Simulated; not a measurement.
# O10V4Li2, a composed functional: a self-consistent calculation at fixed positions

Program: an electronic-structure code (development build), plane waves with its own PAW datasets. The cell is strained, with displaced atoms. It was generated, and needn't be a real material.

## Input

Lengths are in Å, energies in eV and positions fractional. Keys for the starting density, mixing and convergence are left out.

```yaml
crystal:
  lattice:
    - [-11.33388157, 0.02833507, -0.03539919]
    - [0.01815336, -4.92788036, 1.79976805]
    - [-0.00681219, 4.92842874, 1.80127616]
  atoms:
    - { symbol: O, position: [0.86774911, 0.94189676, 0.04021482] }
    - { symbol: O, position: [0.1266135, 0.05813855, 0.96500861] }
    - { symbol: O, position: [0.37395306, 0.0447285, 0.96697061] }
    - { symbol: O, position: [0.63115537, 0.9377773, 0.03139648] }
    - { symbol: V, position: [0.59723107, 0.78561747, 0.18703458] }
    - { symbol: V, position: [0.40752198, 0.20961107, 0.79949289] }
    - { symbol: V, position: [0.10289074, 0.21787814, 0.80040418] }
    - { symbol: V, position: [0.90500622, 0.79931027, 0.20650883] }
    - { symbol: O, position: [0.91917374, 0.24067225, 0.76860022] }
    - { symbol: O, position: [0.07122877, 0.77734577, 0.26309604] }
    - { symbol: O, position: [0.4245668, 0.76001598, 0.23040735] }
    - { symbol: O, position: [0.58096664, 0.23149015, 0.73893113] }
    - { symbol: Li, position: [0.24625156, 0.88542117, 0.1037939] }
    - { symbol: Li, position: [0.75395631, 0.09385284, 0.88454952] }
    - { symbol: O, position: [0.7545427, 0.70791884, 0.27928799] }
    - { symbol: O, position: [0.25333336, 0.3038142, 0.722043] }
kpoints:
  mp_grid: { grid: [2, 5, 5], shift: [0.0, 0.0, 0.5] }
magnetization:
  spin_polarized: false
scf:
  occupations: { method: gaussian, width: 0.0288 }
  lower_state_search: "off"
hamiltonian:
  pseudopotentials: { kind: paw }
  xc: { exchange: r2scan, correlation: pbe }
basis:
  ecutwfc: 500
```

## Result

- Free energy: -17777.0608 eV per cell, -1111.0663 eV per atom (its zero depends on the PAW datasets)
- Energy extrapolated to zero smearing: -17777.0577 eV per cell
- Valence electrons: 118
- k-points at the start of the run: 26
- Spin: not polarised

Electrons near each atom are the smooth valence density's integral over a sphere (radii in Å: O 0.95, V 1.40, Li 1.40). The spheres may overlap, only waves up to 11 Å⁻¹ are summed, and the values aren't ionic charges.

| Atom | Electrons |
|---|---|
| O 1 | 5.79 |
| O 2 | 5.73 |
| O 3 | 5.67 |
| O 4 | 5.81 |
| V 5 | 14.16 |
| V 6 | 13.59 |
| V 7 | 13.86 |
| V 8 | 14.21 |
| O 9 | 5.79 |
| O 10 | 5.85 |
| O 11 | 5.82 |
| O 12 | 5.83 |
| Li 13 | 3.18 |
| Li 14 | 3.17 |
| O 15 | 5.73 |
| O 16 | 5.75 |

Long-wave Fourier components of the smooth valence density, as its integral over the cell times exp(-iG·r), in electrons:

| h k l | d, Å | Re | Im |
|---|---|---|---|
| 1 0 0 | 11.334 | -0.17 | 0.57 |
| 2 0 0 | 5.667 | 10.5 | 0.21 |
| 0 1 -1 | 4.928 | -47.2 | 2.25 |
| 1 -1 1 | 4.528 | 9.95 | 1.02 |
| 1 1 -1 | 4.511 | -10.9 | -1.21 |
| 3 0 0 | 3.778 | -1.49 | -0.39 |
| 2 -1 1 | 3.728 | -15.0 | 0.19 |
| 2 1 -1 | 3.709 | -14.4 | 0.16 |
| 0 0 1 | 3.383 | 31.7 | 0.17 |
| 0 1 0 | 3.382 | 28.9 | 0.58 |
| 1 -1 0 | 3.248 | 22.0 | 0.83 |
| 1 0 -1 | 3.245 | -20.6 | 1.32 |
| 1 0 1 | 3.238 | 18.6 | -0.90 |
| 1 1 0 | 3.234 | -21.2 | 0.81 |

This state isn't known to be the ground state.
